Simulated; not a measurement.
# Cu2Ir4S8, PBE: a self-consistent calculation at fixed positions

Program: an electronic-structure code (development build), plane waves with its own PAW datasets. The cell is a slab in vacuum. It was generated, and needn't be a real material.

## Input

Lengths are in Å, energies in eV and positions fractional. Keys for the starting density, mixing and convergence are left out.

```yaml
crystal:
  lattice:
    - [6.974145, 0.0, 0.0]
    - [0.072941, -7.008547, 0.0]
    - [0.0, 0.0, 16.939708]
  atoms:
    - { symbol: Cu, position: [0.531613, 0.47211, 0.282108], spin: 1.0 }
    - { symbol: Cu, position: [0.52373, 0.95394, 0.125929], spin: -1.0 }
    - { symbol: Ir, position: [0.062984, 0.169624, 0.183063], spin: 1.0 }
    - { symbol: Ir, position: [0.794231, 0.465175, 0.019769], spin: -1.0 }
    - { symbol: Ir, position: [0.070831, 0.699876, 0.185975], spin: 1.0 }
    - { symbol: Ir, position: [0.309827, 0.450527, 0.039266], spin: -1.0 }
    - { symbol: S, position: [0.618934, 0.688418, 0.007159] }
    - { symbol: S, position: [0.83632, 0.488351, 0.179703] }
    - { symbol: S, position: [0.537902, 0.223012, 0.023926] }
    - { symbol: S, position: [0.285608, 0.42936, 0.182964] }
    - { symbol: S, position: [0.055667, 0.18434, 0.049637] }
    - { symbol: S, position: [0.780571, 0.942531, 0.196624] }
    - { symbol: S, position: [0.04626, 0.687822, 0.058636] }
    - { symbol: S, position: [0.318944, 0.997042, 0.197914] }
kpoints:
  mp_grid: { grid: [3, 3, 1], shift: [0.0, 0.5, 0.0] }
magnetization:
  spin_polarized: true
scf:
  occupations: { method: methfessel_paxton, width: 0.2896 }
hamiltonian:
  pseudopotentials: { kind: paw }
  xc: pbe
basis:
  ecutwfc: 420
```

## Result

- Free energy: -68201.3634 eV per cell, -4871.5260 eV per atom (its zero depends on the PAW datasets)
- Energy extrapolated to zero smearing: -68201.3573 eV per cell
- Valence electrons: 154
- k-points at the start of the run: 5
- Spin: collinear, with every site's spin moment under 0.01 μB

Electrons near each atom are the smooth valence density's integral over a sphere (radii in Å: Cu 1.40, Ir 1.40, S 1.32). The spheres may overlap, only waves up to 11 Å⁻¹ are summed, and the values aren't ionic charges.

| Atom | Electrons |
|---|---|
| Cu 1 | 18.00 |
| Cu 2 | 19.04 |
| Ir 3 | 16.08 |
| Ir 4 | 16.13 |
| Ir 5 | 16.12 |
| Ir 6 | 15.82 |
| S 7 | 5.64 |
| S 8 | 5.30 |
| S 9 | 5.34 |
| S 10 | 5.40 |
| S 11 | 5.27 |
| S 12 | 5.27 |
| S 13 | 5.52 |
| S 14 | 5.89 |

Long-wave Fourier components of the smooth valence density, as its integral over the cell times exp(-iG·r), in electrons:

| h k l | d, Å | Re | Im |
|---|---|---|---|
| 0 0 1 | 16.940 | 86.9 | -95.1 |
| 0 0 2 | 8.470 | -5.92 | -69.2 |
| 0 1 0 | 7.008 | -27.7 | -5.73 |
| 1 0 0 | 6.974 | -7.56 | -4.41 |
| 0 1 1 | 6.476 | -14.0 | 3.32 |
| 0 1 -1 | 6.476 | -12.9 | -11.3 |
| 1 0 1 | 6.449 | -6.85 | 1.53 |
| 1 0 -1 | 6.449 | 9.87 | -4.19 |
| 0 0 3 | 5.647 | -9.02 | -6.10 |
| 0 1 2 | 5.400 | -11.0 | -19.4 |
| 0 1 -2 | 5.400 | -16.1 | 8.68 |
| 1 0 2 | 5.384 | -14.7 | -2.89 |
| 1 0 -2 | 5.384 | 7.98 | 19.6 |
| 1 1 0 | 4.969 | -3.46 | -1.84 |

This state isn't known to be the ground state.
